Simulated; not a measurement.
# Pb2Tl4Zr2S8, PBE: a self-consistent calculation at fixed positions

Program: an electronic-structure code (development build), plane waves with its own PAW datasets. The cell matches entry 4337049 of the Crystallography Open Database, at 1.000 times its volume per atom.

## Input

Lengths are in Å, energies in eV and positions fractional. Keys for the starting density, mixing and convergence are left out.

```yaml
crystal:
  lattice:
    - [0.0, 8.212722, 0.0]
    - [7.726298, -4.106361, 0.0]
    - [2.208027, 0.0, -6.378908]
  atoms:
    - { symbol: Pb, position: [0.62385, 0.0, 0.75] }
    - { symbol: Pb, position: [0.37615, 0.0, 0.25] }
    - { symbol: Tl, position: [0.62381, 0.4984, 0.76771] }
    - { symbol: Tl, position: [0.12541, 0.5016, 0.73229] }
    - { symbol: Tl, position: [0.37619, 0.5016, 0.23229] }
    - { symbol: Tl, position: [0.87459, 0.4984, 0.26771] }
    - { symbol: Zr, position: [0.1226, 0.0, 0.75] }
    - { symbol: Zr, position: [0.8774, 0.0, 0.25] }
    - { symbol: S, position: [0.2008, 0.1932, 0.9984] }
    - { symbol: S, position: [0.0076, 0.8068, 0.5016] }
    - { symbol: S, position: [0.7992, 0.8068, 0.0016] }
    - { symbol: S, position: [0.9924, 0.1932, 0.4984] }
    - { symbol: S, position: [0.4457, 0.2132, 0.5359] }
    - { symbol: S, position: [0.2325, 0.7868, 0.9641] }
    - { symbol: S, position: [0.5543, 0.7868, 0.4641] }
    - { symbol: S, position: [0.7675, 0.2132, 0.0359] }
kpoints:
  mp_grid: { grid: [3, 3, 3], shift: [0.0, 0.5, 0.5] }
magnetization:
  spin_polarized: false
scf:
  occupations: { method: fermi_dirac }
  lower_state_search: "off"
hamiltonian:
  pseudopotentials: { kind: paw }
  xc: pbe
basis:
  ecutwfc: 420
```

## Result

- Free energy: -85187.9380 eV per cell, -5324.2461 eV per atom (its zero depends on the PAW datasets)
- Energy extrapolated to zero smearing: -85187.9377 eV per cell
- Valence electrons: 152
- k-points at the start of the run: 10
- Spin: not polarised

Electrons near each atom are the smooth valence density's integral over a sphere (radii in Å: Pb 1.40, Tl 1.40, Zr 1.40, S 1.32). The spheres may overlap, only waves up to 11 Å⁻¹ are summed, and the values aren't ionic charges.

| Atom | Electrons |
|---|---|
| Pb 1 | 11.87 |
| Pb 2 | 11.87 |
| Tl 3 | 11.16 |
| Tl 4 | 11.16 |
| Tl 5 | 11.16 |
| Tl 6 | 11.16 |
| Zr 7 | 9.97 |
| Zr 8 | 9.97 |
| S 9 | 5.36 |
| S 10 | 5.36 |
| S 11 | 5.36 |
| S 12 | 5.36 |
| S 13 | 5.31 |
| S 14 | 5.31 |
| S 15 | 5.31 |
| S 16 | 5.31 |

Long-wave Fourier components of the smooth valence density, as its integral over the cell times exp(-iG·r), in electrons:

| h k l | d, Å | Re | Im |
|---|---|---|---|
| 0 1 0 | 7.301 | 11.7 | 0.00 |
| 1 0 0 | 7.158 | 2.13 | 0.00 |
| 1 -1 0 | 7.158 | 2.13 | 0.00 |
| 1 0 1 | 5.194 | 0.16 | 0.00 |
| 1 -1 -1 | 5.194 | -0.16 | 0.00 |
| 1 0 -1 | 4.423 | -0.24 | 0.00 |
| 1 -1 1 | 4.423 | 0.24 | 0.00 |
| 1 1 0 | 4.187 | -1.64 | 0.00 |
| 1 -2 0 | 4.187 | -1.64 | 0.00 |
| 2 -1 0 | 4.106 | -2.30 | 0.00 |
| 1 1 1 | 4.064 | 1.05 | 0.00 |
| 1 -2 -1 | 4.064 | -1.05 | 0.00 |
| 0 2 0 | 3.651 | 41.7 | 0.00 |
| 2 0 0 | 3.579 | 0.65 | 0.00 |

This state isn't known to be the ground state.
